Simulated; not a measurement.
# MnO3Y, r2SCAN +U: a self-consistent calculation at fixed positions

Program: an electronic-structure code (development build), plane waves with its own PAW datasets. The cell is a known structure type with other elements put in, at an estimated volume. It was generated, and needn't be a real material.

## Input

Lengths are in Å, energies in eV and positions fractional. Keys for the starting density, mixing and convergence are left out.

```yaml
crystal:
  lattice:
    - [3.96989957, 0.0, 0.0]
    - [0.0, 3.96989957, 0.0]
    - [0.0, 0.0, 3.96989957]
  atoms:
    - { symbol: Mn, position: [0.0, 0.0, 0.0], spin: 4.0 }
    - { symbol: O, position: [0.5, 0.0, 0.0] }
    - { symbol: O, position: [0.0, 0.5, 0.0] }
    - { symbol: O, position: [0.0, 0.0, 0.5] }
    - { symbol: "Y", position: [0.5, 0.5, 0.5] }
kpoints:
  mp_grid: { grid: [5, 5, 5], shift: [0.5, 0.5, 0.5] }
magnetization:
  spin_polarized: true
scf:
  occupations: { method: fermi_dirac }
hamiltonian:
  pseudopotentials: { kind: paw }
  xc: r2scan
  hubbard:
    projectors: all-electron-ortho-atomic
    sites: [{ species: Mn, l: d, u_eff: 5.48 }]
basis:
  ecutwfc: 500
```

## Result

- Free energy: -9472.7996 eV per cell, -1894.5599 eV per atom (its zero depends on the PAW datasets)
- Energy extrapolated to zero smearing: -9472.7939 eV per cell
- Valence electrons: 44
- k-points at the start of the run: 10
- Spin: collinear
- Total spin moment of the cell: about 4.0 μB

Electrons near each atom are the smooth valence density's integral over a sphere (radii in Å: Mn 1.40, O 0.95, Y 1.40). The spheres may overlap, only waves up to 11 Å⁻¹ are summed, and the values aren't ionic charges. The spin moments are the program's own, from other spheres that don't overlap.

| Atom | Electrons | Spin moment, μB |
|---|---|---|
| Mn 1 | 15.08 | 3.70 |
| O 2 | 5.70 | -0.09 |
| O 3 | 5.70 | -0.09 |
| O 4 | 5.70 | -0.09 |
| Y 5 | 8.45 | 0.02 |

Eigenvalues of the Hubbard occupation matrices (spin up; spin down):

- Mn 1 3d: 0.81 0.81 1.00 1.00 1.00; 0.05 0.05 0.05 0.14 0.14

Long-wave Fourier components of the smooth valence density, as the integral over the cell of the density times exp(-iG·r), in electrons:

| h k l | d, Å | Re | Im |
|---|---|---|---|
| 0 0 1 | 3.970 | 10.3 | 0.00 |
| 0 1 0 | 3.970 | 10.3 | 0.00 |
| 1 0 0 | 3.970 | 10.3 | 0.00 |
| 0 1 1 | 2.807 | 10.2 | 0.00 |
| 0 1 -1 | 2.807 | 10.2 | 0.00 |
| 1 0 1 | 2.807 | 10.2 | 0.00 |
| 1 0 -1 | 2.807 | 10.2 | 0.00 |
| 1 1 0 | 2.807 | 10.2 | 0.00 |
| 1 -1 0 | 2.807 | 10.2 | 0.00 |
| 1 1 1 | 2.292 | -5.92 | 0.00 |
| 1 1 -1 | 2.292 | -5.92 | 0.00 |
| 1 -1 1 | 2.292 | -5.92 | 0.00 |
| 1 -1 -1 | 2.292 | -5.92 | 0.00 |
| 0 0 2 | 1.985 | 19.2 | 0.00 |

This state isn't known to be the ground state.
